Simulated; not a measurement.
# Sc3SnB, a composed functional: a self-consistent calculation at fixed positions

Program: an electronic-structure code (development build), plane waves with its own PAW datasets. The cell is strained, with displaced atoms. It was generated, and needn't be a real material.

## Input

Lengths are in Å, energies in eV and positions fractional. Keys for the starting density, mixing and convergence are left out.

```yaml
crystal:
  lattice:
    - [4.661862, -0.003871, 0.042999]
    - [-0.003871, 4.804668, -0.003345]
    - [0.042999, -0.003345, 4.607504]
  atoms:
    - { symbol: Sc, position: [0.031113, 0.505373, 0.562543] }
    - { symbol: Sc, position: [0.504566, 0.992408, 0.553272] }
    - { symbol: Sc, position: [0.481773, 0.489616, 0.009601] }
    - { symbol: Sn, position: [0.035694, 0.985447, 0.999358] }
    - { symbol: B, position: [0.470844, 0.444512, 0.50896] }
kpoints:
  mp_grid: { grid: [4, 4, 4], shift: [0.0, 0.0, 0.0] }
magnetization:
  spin_polarized: false
scf:
  occupations: { method: fermi_dirac }
  lower_state_search: "off"
hamiltonian:
  pseudopotentials: { kind: paw }
  xc: { exchange: pbe, correlation: none }
basis:
  ecutwfc: 420
```

## Result

- Free energy: -12438.8868 eV per cell, -2487.7774 eV per atom (its zero depends on the PAW datasets)
- Energy extrapolated to zero smearing: -12438.8648 eV per cell
- Valence electrons: 50
- k-points at the start of the run: 36
- Spin: not polarised

Electrons near each atom are the smooth valence density's integral over a sphere (radii in Å: Sc 1.40, Sn 1.40, B 1.15). The spheres may overlap, only waves up to 11 Å⁻¹ are summed, and the values aren't ionic charges.

| Atom | Electrons |
|---|---|
| Sc 1 | 9.69 |
| Sc 2 | 9.60 |
| Sc 3 | 9.62 |
| Sn 4 | 12.35 |
| B 5 | 3.01 |

Long-wave Fourier components of the smooth valence density, as its integral over the cell times exp(-iG·r), in electrons:

| h k l | d, Å | Re | Im |
|---|---|---|---|
| 0 1 0 | 4.805 | 0.22 | 0.30 |
| 1 0 0 | 4.661 | -0.22 | -5.30 |
| 0 0 1 | 4.607 | 1.19 | 5.68 |
| 1 -1 0 | 3.348 | 3.57 | -1.10 |
| 1 1 0 | 3.343 | 3.72 | 2.47 |
| 0 1 -1 | 3.328 | 3.89 | 0.53 |
| 0 1 1 | 3.323 | 3.49 | 0.45 |
| 1 0 1 | 3.307 | 4.41 | -0.71 |
| 1 0 -1 | 3.247 | 3.45 | -1.98 |
| 1 -1 1 | 2.727 | 21.9 | -7.45 |
| 1 1 1 | 2.722 | 22.2 | -6.07 |
| 1 -1 -1 | 2.690 | 22.5 | 1.22 |
| 1 1 -1 | 2.690 | 22.8 | 2.54 |
| 0 2 0 | 2.402 | 22.3 | 2.66 |

This state isn't known to be the ground state.
